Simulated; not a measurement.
# Sb3Rh3Mn3, RPBE +U: a self-consistent calculation at fixed positions

Program: an electronic-structure code (development build), plane waves with its own PAW datasets. The cell is a slab in vacuum. It was generated, and needn't be a real material.

## Input

Lengths are in Å, energies in eV and positions fractional. Keys for the starting density, mixing and convergence are left out.

```yaml
crystal:
  lattice:
    - [4.387938, 0.0, 0.0]
    - [2.208273, 3.76705, 0.0]
    - [0.0, 0.0, 25.9560689]
  atoms:
    - { symbol: Sb, position: [0.095061, 0.079293, 0.3274764], spin: 0.0 }
    - { symbol: Sb, position: [0.431994, 0.393784, 0.46746036], spin: 0.0 }
    - { symbol: Sb, position: [0.717225, 0.746343, 0.60774284], spin: 0.0 }
    - { symbol: Rh, position: [0.380118, 0.402365, 0.36367858], spin: 1.0 }
    - { symbol: Rh, position: [0.75359, 0.731947, 0.50288889], spin: 1.0 }
    - { symbol: Rh, position: [0.087438, 0.030167, 0.64285207], spin: 1.0 }
    - { symbol: Mn, position: [0.750765, 0.750008, 0.39751894], spin: 4.5 }
    - { symbol: Mn, position: [0.067784, 0.077643, 0.53604634], spin: 4.5 }
    - { symbol: Mn, position: [0.397485, 0.406064, 0.6725236], spin: 4.5 }
kpoints:
  mp_grid: { grid: [5, 5, 1], shift: [0.0, 0.5, 0.0] }
magnetization:
  spin_polarized: true
scf:
  occupations: { method: fermi_dirac }
hamiltonian:
  pseudopotentials: { kind: paw }
  xc: rpbe
  hubbard:
    projectors: all-electron-ortho-atomic
    sites:
      - { species: Mn, l: d, u_eff: 6.87 }
      - { species: Rh, l: d, u_eff: 0.79 }
efield:
  axis: 3
  dipole_correction: true
  amplitude: 0.242
basis:
  ecutwfc: 420
```

## Result

- Free energy: -50415.7268 eV per cell, -5601.7474 eV per atom (its zero depends on the PAW datasets)
- Energy extrapolated to zero smearing: -50415.6526 eV per cell
- Valence electrons: 141
- k-points at the start of the run: 13
- Spin: collinear
- Total spin moment of the cell: about 14.2 μB

Electrons near each atom are the smooth valence density's integral over a sphere (radii in Å: Sb 1.40, Rh 1.40, Mn 1.40). The spheres may overlap, only waves up to 11 Å⁻¹ are summed, and the values aren't ionic charges. The spin moments are the program's own, from other spheres that don't overlap.

| Atom | Electrons | Spin moment, μB |
|---|---|---|
| Sb 1 | 13.11 | -0.03 |
| Sb 2 | 13.20 | -0.06 |
| Sb 3 | 13.23 | -0.05 |
| Rh 4 | 16.45 | 0.03 |
| Rh 5 | 16.51 | -0.03 |
| Rh 6 | 16.48 | -0.08 |
| Mn 7 | 13.98 | 4.45 |
| Mn 8 | 13.95 | 4.50 |
| Mn 9 | 13.88 | 4.45 |

Long-wave Fourier components of the smooth valence density, as its integral over the cell times exp(-iG·r), in electrons:

| h k l | d, Å | Re | Im |
|---|---|---|---|
| 0 0 1 | 25.956 | -105 | 1.42 |
| 0 0 2 | 12.978 | 27.8 | -1.22 |
| 0 0 3 | 8.652 | 28.6 | -0.71 |
| 0 0 4 | 6.489 | -29.1 | 2.33 |
| 0 0 5 | 5.191 | -8.57 | -0.96 |
| 0 0 6 | 4.326 | 40.8 | -3.70 |
| 1 1 0 | 3.798 | -2.05 | 2.09 |
| 1 0 0 | 3.785 | 0.29 | -2.72 |
| 0 1 0 | 3.767 | 2.09 | 1.73 |
| 1 1 1 | 3.758 | 10.4 | 4.71 |
| 1 1 -1 | 3.758 | 2.93 | -6.23 |
| 1 0 1 | 3.746 | -0.02 | -2.58 |
| 1 0 -1 | 3.746 | -0.11 | -7.74 |
| 0 1 1 | 3.728 | -3.45 | -1.98 |

This state isn't known to be the ground state.
